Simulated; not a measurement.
# CaGe2Al2, r2SCAN: a self-consistent calculation at fixed positions

Program: an electronic-structure code (development build), plane waves with its own PAW datasets. The cell is a known structure type with other elements put in, at an estimated volume. It was generated, and needn't be a real material.

## Input

Lengths are in Å, energies in eV and positions fractional. Keys for the starting density, mixing and convergence are left out.

```yaml
crystal:
  lattice:
    - [2.051383, 3.553097, 0.0]
    - [-2.051383, 3.553097, 0.0]
    - [0.0, 0.0, 7.12317]
  atoms:
    - { symbol: Ca, position: [0.0, 0.0, 0.0] }
    - { symbol: Ge, position: [0.33333, 0.33334, 0.2617] }
    - { symbol: Ge, position: [0.66667, 0.66666, 0.7383] }
    - { symbol: Al, position: [0.33333, 0.33334, 0.6298] }
    - { symbol: Al, position: [0.66667, 0.66666, 0.3702] }
kpoints:
  mp_grid: { grid: [5, 5, 3], shift: [0.0, 0.0, 0.5] }
magnetization:
  spin_polarized: false
scf:
  occupations: { method: cold, width: 0.2867 }
  lower_state_search: "off"
hamiltonian:
  pseudopotentials: { kind: paw }
  xc: r2scan
basis:
  ecutwfc: 500
```

## Result

- Free energy: -11510.6153 eV per cell, -2302.1231 eV per atom (its zero depends on the PAW datasets)
- Energy extrapolated to zero smearing: -11510.6128 eV per cell
- Valence electrons: 44
- k-points at the start of the run: 12
- Spin: not polarised

Electrons near each atom are the smooth valence density's integral over a sphere (radii in Å: Ca 1.40, Ge 1.40, Al 1.40). The spheres may overlap, only waves up to 11 Å⁻¹ are summed, and the values aren't ionic charges.

| Atom | Electrons |
|---|---|
| Ca 1 | 8.44 |
| Ge 2 | 13.28 |
| Ge 3 | 13.28 |
| Al 4 | 2.19 |
| Al 5 | 2.19 |

Long-wave Fourier components of the smooth valence density, as its integral over the cell times exp(-iG·r), in electrons:

| h k l | d, Å | Re | Im |
|---|---|---|---|
| 0 0 1 | 7.123 | 3.75 | 0.00 |
| 0 0 2 | 3.562 | -15.0 | 0.00 |
| 1 0 0 | 3.553 | -5.24 | 0.00 |
| 1 1 0 | 3.553 | -5.24 | 0.00 |
| 0 1 0 | 3.553 | -5.24 | 0.00 |
| 1 0 1 | 3.179 | -9.67 | 0.00 |
| 1 0 -1 | 3.179 | 23.7 | 0.00 |
| 1 1 1 | 3.179 | 23.7 | 0.00 |
| 1 1 -1 | 3.179 | -9.67 | 0.00 |
| 0 1 1 | 3.179 | -9.67 | 0.00 |
| 0 1 -1 | 3.179 | 23.7 | 0.00 |
| 1 0 2 | 2.515 | 15.3 | 0.00 |
| 1 0 -2 | 2.515 | 11.4 | 0.00 |
| 1 1 2 | 2.515 | 11.4 | 0.00 |

This state isn't known to be the ground state.
